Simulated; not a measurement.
# In8Ni2La2, r2SCAN: a self-consistent calculation at fixed positions

Program: an electronic-structure code (development build), plane waves with its own PAW datasets. The cell is a slab in vacuum. It was generated, and needn't be a real material.

## Input

Lengths are in Å, energies in eV and positions fractional. Keys for the starting density, mixing and convergence are left out.

```yaml
crystal:
  lattice:
    - [4.475311, 0.0, 0.0]
    - [-0.084176, 7.196264, 0.0]
    - [0.0, 0.0, 17.747606]
  atoms:
    - { symbol: In, position: [0.746028, 0.98418, 0.232596] }
    - { symbol: In, position: [0.71977, 0.473136, 0.235683] }
    - { symbol: Ni, position: [0.194478, 0.712389, 0.441648] }
    - { symbol: Ni, position: [0.231376, 0.255236, 0.021384] }
    - { symbol: In, position: [0.724261, 0.91109, 0.409158] }
    - { symbol: In, position: [0.742266, 0.446751, 0.054649] }
    - { symbol: In, position: [0.741186, 0.049649, 0.054129] }
    - { symbol: In, position: [0.723944, 0.515399, 0.408301] }
    - { symbol: La, position: [0.257141, 0.736472, 0.121536] }
    - { symbol: La, position: [0.227537, 0.202442, 0.347425] }
    - { symbol: In, position: [0.240808, 0.72591, 0.300726] }
    - { symbol: In, position: [0.239417, 0.234739, 0.163421] }
kpoints:
  mp_grid: { grid: [4, 3, 1], shift: [0.5, 0.0, 0.0] }
magnetization:
  spin_polarized: false
scf:
  occupations: { method: fermi_dirac, width: 0.0215 }
  lower_state_search: "off"
hamiltonian:
  pseudopotentials: { kind: paw }
  xc: r2scan
basis:
  ecutwfc: 500
```

## Result

- Free energy: -69115.0198 eV per cell, -5759.5850 eV per atom (its zero depends on the PAW datasets)
- Energy extrapolated to zero smearing: -69115.0095 eV per cell
- Valence electrons: 162
- k-points at the start of the run: 6
- Spin: not polarised

Electrons near each atom are the smooth valence density's integral over a sphere (radii in Å: In 1.40, Ni 1.38, La 1.40). The spheres may overlap, only waves up to 11 Å⁻¹ are summed, and the values aren't ionic charges.

| Atom | Electrons |
|---|---|
| In 1 | 11.48 |
| In 2 | 11.46 |
| Ni 3 | 17.43 |
| Ni 4 | 17.40 |
| In 5 | 11.53 |
| In 6 | 11.52 |
| In 7 | 11.48 |
| In 8 | 11.51 |
| La 9 | 8.17 |
| La 10 | 8.18 |
| In 11 | 11.56 |
| In 12 | 11.55 |

Long-wave Fourier components of the smooth valence density, as its integral over the cell times exp(-iG·r), in electrons:

| h k l | d, Å | Re | Im |
|---|---|---|---|
| 0 0 1 | 17.748 | 10.3 | -95.6 |
| 0 0 2 | 8.874 | 16.5 | 4.91 |
| 0 1 0 | 7.196 | -4.85 | -1.07 |
| 0 1 1 | 6.669 | 8.43 | -42.0 |
| 0 1 -1 | 6.669 | -0.53 | -45.0 |
| 0 0 3 | 5.916 | 16.5 | -43.5 |
| 0 1 2 | 5.589 | -30.7 | -9.90 |
| 0 1 -2 | 5.589 | 23.0 | -3.08 |
| 0 1 3 | 4.570 | 6.50 | -12.6 |
| 0 1 -3 | 4.570 | -5.52 | -20.4 |
| 1 0 0 | 4.475 | 2.73 | -4.18 |
| 0 0 4 | 4.437 | 9.77 | 4.55 |
| 1 0 1 | 4.339 | -0.61 | -0.21 |
| 1 0 -1 | 4.339 | -3.88 | -0.89 |

This state isn't known to be the ground state.
